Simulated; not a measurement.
# Te6Rb2Hf2Ag2, a composed functional: a self-consistent calculation at fixed positions

Program: an electronic-structure code (development build), plane waves with its own PAW datasets. The cell is strained, with displaced atoms. It was generated, and needn't be a real material.

## Input

Lengths are in Å, energies in eV and positions fractional. Keys for the starting density, mixing and convergence are left out.

```yaml
crystal:
  lattice:
    - [8.814227, 0.077183, -0.003142]
    - [0.036173, 4.183155, -0.050395]
    - [-3.903068, -0.155038, 9.873314]
  atoms:
    - { symbol: Te, position: [0.079413, 0.74419, 0.848227] }
    - { symbol: Te, position: [0.888153, 0.187574, 0.111715] }
    - { symbol: Rb, position: [0.746523, 0.240547, 0.686899] }
    - { symbol: Rb, position: [0.28103, 0.776233, 0.33854] }
    - { symbol: Te, position: [0.484246, 0.251425, 0.152495] }
    - { symbol: Te, position: [0.512432, 0.722591, 0.886031] }
    - { symbol: Hf, position: [0.686536, 0.760236, 0.160535] }
    - { symbol: Hf, position: [0.296036, 0.216871, 0.827256] }
    - { symbol: Te, position: [0.693694, 0.681962, 0.418718] }
    - { symbol: Te, position: [0.254959, 0.284044, 0.583939] }
    - { symbol: Ag, position: [0.061094, 0.700504, 0.630194] }
    - { symbol: Ag, position: [0.951574, 0.26419, 0.399214] }
kpoints:
  mp_grid: { grid: [3, 4, 2], shift: [0.5, 0.5, 0.0] }
magnetization:
  spin_polarized: false
scf:
  occupations: { method: methfessel_paxton, width: 0.022 }
  lower_state_search: "off"
hamiltonian:
  pseudopotentials: { kind: paw }
  xc: { exchange: slater, correlation: lyp }
basis:
  ecutwfc: 420
```

## Result

- Free energy: -92411.0129 eV per cell, -7700.9177 eV per atom (its zero depends on the PAW datasets)
- Energy extrapolated to zero smearing: -92411.0129 eV per cell
- Valence electrons: 204
- k-points at the start of the run: 12
- Spin: not polarised

Electrons near each atom are the smooth valence density's integral over a sphere (radii in Å: Te 1.40, Rb 1.40, Hf 1.40, Ag 1.40). The spheres may overlap, only waves up to 11 Å⁻¹ are summed, and the values aren't ionic charges.

| Atom | Electrons |
|---|---|
| Te 1 | 14.44 |
| Te 2 | 14.15 |
| Rb 3 | 7.46 |
| Rb 4 | 7.45 |
| Te 5 | 14.29 |
| Te 6 | 14.35 |
| Hf 7 | 24.10 |
| Hf 8 | 24.15 |
| Te 9 | 14.19 |
| Te 10 | 14.40 |
| Ag 11 | 18.43 |
| Ag 12 | 18.02 |

Long-wave Fourier components of the smooth valence density, as its integral over the cell times exp(-iG·r), in electrons:

| h k l | d, Å | Re | Im |
|---|---|---|---|
| 0 0 1 | 9.870 | 4.40 | 4.38 |
| 1 0 0 | 8.196 | 4.82 | -0.78 |
| 1 0 -1 | 7.891 | -88.5 | -6.68 |
| 1 0 1 | 5.404 | 25.1 | 17.2 |
| 1 0 -2 | 5.146 | -16.3 | 9.23 |
| 0 0 2 | 4.935 | -17.0 | -1.31 |
| 2 0 -1 | 4.401 | 4.02 | 8.67 |
| 0 1 0 | 4.182 | -4.55 | -0.45 |
| 2 0 0 | 4.098 | -8.37 | -8.11 |
| 2 0 -2 | 3.945 | 21.5 | -3.35 |
| 0 1 -1 | 3.884 | 11.2 | 7.78 |
| 0 1 1 | 3.817 | 16.4 | 0.41 |
| 1 1 -1 | 3.736 | 27.8 | 8.45 |
| 1 1 0 | 3.736 | -27.6 | -6.25 |

This state isn't known to be the ground state.
